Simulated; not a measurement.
# LaH2, r2SCAN: a self-consistent calculation at fixed positions

Program: an electronic-structure code (development build), plane waves with its own PAW datasets. The cell is a known structure type with other elements put in, at an estimated volume. It was generated, and needn't be a real material.

## Input

Lengths are in Å, energies in eV and positions fractional. Keys for the starting density, mixing and convergence are left out.

```yaml
crystal:
  lattice:
    - [0.0, 2.67202, 2.67202]
    - [2.67202, 0.0, 2.67202]
    - [2.67202, 2.67202, 0.0]
  atoms:
    - { symbol: La, position: [0.0, 0.0, 0.0] }
    - { symbol: H, position: [0.25, 0.25, 0.25] }
    - { symbol: H, position: [0.75, 0.75, 0.75] }
kpoints:
  mp_grid: { grid: [6, 6, 6], shift: [0.0, 0.0, 0.0] }
magnetization:
  spin_polarized: false
scf:
  occupations: { method: fermi_dirac, width: 0.0646 }
  lower_state_search: "off"
hamiltonian:
  pseudopotentials: { kind: paw }
  xc: r2scan
basis:
  ecutwfc: 500
```

## Result

- Free energy: -6298.4866 eV per cell, -2099.4955 eV per atom (its zero depends on the PAW datasets)
- Energy extrapolated to zero smearing: -6298.4836 eV per cell
- Valence electrons: 13
- k-points at the start of the run: 16
- Spin: not polarised

Electrons near each atom are the smooth valence density's integral over a sphere (radii in Å: La 1.40, H 0.66). The spheres may overlap, only waves up to 11 Å⁻¹ are summed, and the values aren't ionic charges.

| Atom | Electrons |
|---|---|
| La 1 | 8.29 |
| H 2 | 0.73 |
| H 3 | 0.73 |

Long-wave Fourier components of the smooth valence density, as its integral over the cell times exp(-iG·r), in electrons:

| h k l | d, Å | Re | Im |
|---|---|---|---|
| 0 1 0 | 3.085 | 4.17 | 0.00 |
| 1 0 0 | 3.085 | 4.17 | 0.00 |
| 0 0 1 | 3.085 | 4.17 | 0.00 |
| 1 1 1 | 3.085 | 4.17 | 0.00 |
| 0 1 1 | 2.672 | 1.80 | 0.00 |
| 1 0 1 | 2.672 | 1.80 | 0.00 |
| 1 1 0 | 2.672 | 1.80 | 0.00 |
| 1 2 1 | 1.889 | 2.07 | 0.00 |
| 1 -1 0 | 1.889 | 2.07 | 0.00 |
| 2 1 1 | 1.889 | 2.07 | 0.00 |
| 0 1 -1 | 1.889 | 2.07 | 0.00 |
| 1 0 -1 | 1.889 | 2.07 | 0.00 |
| 1 1 2 | 1.889 | 2.07 | 0.00 |
| 0 2 1 | 1.611 | 0.35 | 0.00 |

This state isn't known to be the ground state.
